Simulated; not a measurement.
# Mn3ZnN, PBE +U with spin-orbit coupling: a self-consistent calculation at fixed positions

Program: an electronic-structure code (development build), plane waves with its own PAW datasets. The cell is strained, with displaced atoms. It was generated, and needn't be a real material.

## Input

Lengths are in Å, energies in eV and positions fractional. Keys for the starting density, mixing and convergence are left out.

```yaml
crystal:
  lattice:
    - [3.78935, 0.03575, -0.011704]
    - [0.03575, 3.817263, 0.011224]
    - [-0.011704, 0.011224, 3.756943]
  atoms:
    - { symbol: Mn, position: [0.991863, 0.495356, 0.515383], spin: 4.5, spin_axis: [0.99995, 0.00943, -0.00309] }
    - { symbol: Mn, position: [0.471618, 0.990555, 0.49213], spin: 4.5, spin_axis: [0.99995, 0.00943, -0.00309] }
    - { symbol: Mn, position: [0.47541, 0.53717, 0.046958], spin: 4.5, spin_axis: [0.99995, 0.00943, -0.00309] }
    - { symbol: Zn, position: [0.014812, 0.995696, 0.985868] }
    - { symbol: "N", position: [0.518569, 0.533501, 0.512865] }
kpoints:
  mp_grid: { grid: [5, 5, 5], shift: [0.0, 0.0, 0.5] }
magnetization:
  noncollinear: true
  spin_orbit: true
scf:
  occupations: { method: methfessel_paxton, width: 0.0216 }
hamiltonian:
  pseudopotentials: { kind: paw_fr }
  xc: pbe
  hubbard:
    projectors: all-electron-ortho-atomic
    sites: [{ species: Mn, l: d, u: 2.78, j: 0.56 }]
basis:
  ecutwfc: 420
```

## Result

- Free energy: -15395.4355 eV per cell, -3079.0871 eV per atom (its zero depends on the PAW datasets)
- Energy extrapolated to zero smearing: -15395.4355 eV per cell
- Valence electrons: 62
- k-points at the start of the run: 125
- Spin: spinor wavefunctions
- Total spin moment of the cell: about (0.4, 0.9, 0.0) μB

Electrons near each atom are the smooth valence density's integral over a sphere (radii in Å: Mn 1.40, Zn 1.40, N 1.02). The spheres may overlap, only waves up to 11 Å⁻¹ are summed, and the values aren't ionic charges. The spin moments are the program's own, under a smooth weight round each atom that overlaps its neighbours', so an atom can show some of a neighbour's spin and they needn't add up to the total.

| Atom | Electrons | Spin moment (x, y, z), μB |
|---|---|---|
| Mn 1 | 15.31 | 0.70, 2.63, -0.40 |
| Mn 2 | 15.35 | -1.74, -0.13, 2.23 |
| Mn 3 | 15.42 | 1.44, -1.57, -1.84 |
| Zn 4 | 11.70 | 0.00, -0.02, 0.00 |
| N 5 | 5.49 | 0.04, 0.06, -0.01 |

Eigenvalues of the Hubbard occupation matrices (spin and orbital together):

- Mn 1 3d: 0.19 0.21 0.22 0.33 0.37 0.77 0.92 0.92 0.95 0.96
- Mn 2 3d: 0.19 0.20 0.21 0.25 0.41 0.78 0.92 0.93 0.95 0.96
- Mn 3 3d: 0.18 0.20 0.21 0.27 0.41 0.77 0.92 0.93 0.95 0.96

Long-wave Fourier components of the smooth valence density, as its integral over the cell times exp(-iG·r), in electrons:

| h k l | d, Å | Re | Im |
|---|---|---|---|
| 0 1 0 | 3.817 | -5.76 | 4.18 |
| 1 0 0 | 3.789 | -5.80 | -3.74 |
| 0 0 1 | 3.757 | -6.56 | -1.74 |
| 1 1 0 | 2.715 | 1.38 | -5.44 |
| 0 1 1 | 2.686 | 2.47 | 3.21 |
| 1 0 -1 | 2.676 | 2.13 | -5.97 |
| 0 1 -1 | 2.669 | 1.17 | -0.40 |
| 1 -1 0 | 2.664 | 0.54 | 1.63 |
| 1 0 1 | 2.659 | 1.05 | 3.33 |
| 1 1 -1 | 2.200 | 28.6 | 4.33 |
| 1 1 1 | 2.200 | 28.3 | 0.34 |
| 1 -1 -1 | 2.182 | 26.7 | 4.84 |
| 1 -1 1 | 2.164 | 28.4 | 1.24 |
| 0 2 0 | 1.908 | 28.5 | -2.41 |

This state isn't known to be the ground state.
